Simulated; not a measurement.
# HgLu, PBE: a self-consistent calculation at fixed positions

Program: an electronic-structure code (development build), plane waves with its own PAW datasets. The cell is disordered. It was generated, and needn't be a real material.

## Input

Lengths are in Å, energies in eV and positions fractional. Keys for the starting density, mixing and convergence are left out.

```yaml
crystal:
  lattice:
    - [3.486556, 0.141591, 0.293238]
    - [0.094959, 4.004281, -0.232204]
    - [0.40667, -0.007033, 3.774047]
  atoms:
    - { symbol: Hg, position: [0.531092, 0.292797, 0.250106] }
    - { symbol: Lu, position: [0.098462, 0.755463, 0.853438] }
kpoints:
  mp_grid: { grid: [5, 5, 5], shift: [0.0, 0.5, 0.0] }
magnetization:
  spin_polarized: false
scf:
  occupations: { method: fermi_dirac }
  lower_state_search: "off"
hamiltonian:
  pseudopotentials: { kind: paw }
  xc: pbe
basis:
  ecutwfc: 420
```

## Result

- Free energy: -28546.4449 eV per cell, -14273.2224 eV per atom (its zero depends on the PAW datasets)
- Energy extrapolated to zero smearing: -28546.4210 eV per cell
- Valence electrons: 45
- k-points at the start of the run: 63
- Spin: not polarised

Electrons near each atom are the smooth valence density's integral over a sphere (radii in Å: Hg 1.40, Lu 1.40). The spheres may overlap, only waves up to 11 Å⁻¹ are summed, and the values aren't ionic charges.

| Atom | Electrons |
|---|---|
| Hg 1 | 18.69 |
| Lu 2 | 22.78 |

Long-wave Fourier components of the smooth valence density, as its integral over the cell times exp(-iG·r), in electrons:

| h k l | d, Å | Re | Im |
|---|---|---|---|
| 0 1 0 | 3.995 | -3.36 | 5.06 |
| 0 0 1 | 3.718 | 11.6 | 0.61 |
| 1 0 0 | 3.429 | 1.37 | -7.96 |
| 0 1 -1 | 2.821 | 24.8 | 6.39 |
| 1 0 1 | 2.806 | 18.0 | 16.4 |
| 1 1 0 | 2.699 | 14.8 | 22.8 |
| 0 1 1 | 2.632 | -22.8 | 12.9 |
| 1 -1 0 | 2.515 | -7.68 | -23.1 |
| 1 0 -1 | 2.308 | -1.39 | -23.6 |
| 1 1 1 | 2.303 | 4.59 | 9.63 |
| 1 -1 1 | 2.290 | -4.56 | -14.2 |
| 1 1 -1 | 2.082 | 5.82 | 3.60 |
| 0 2 0 | 1.998 | -19.1 | 4.80 |
| 1 -1 -1 | 1.924 | -4.89 | -0.26 |

This state isn't known to be the ground state.
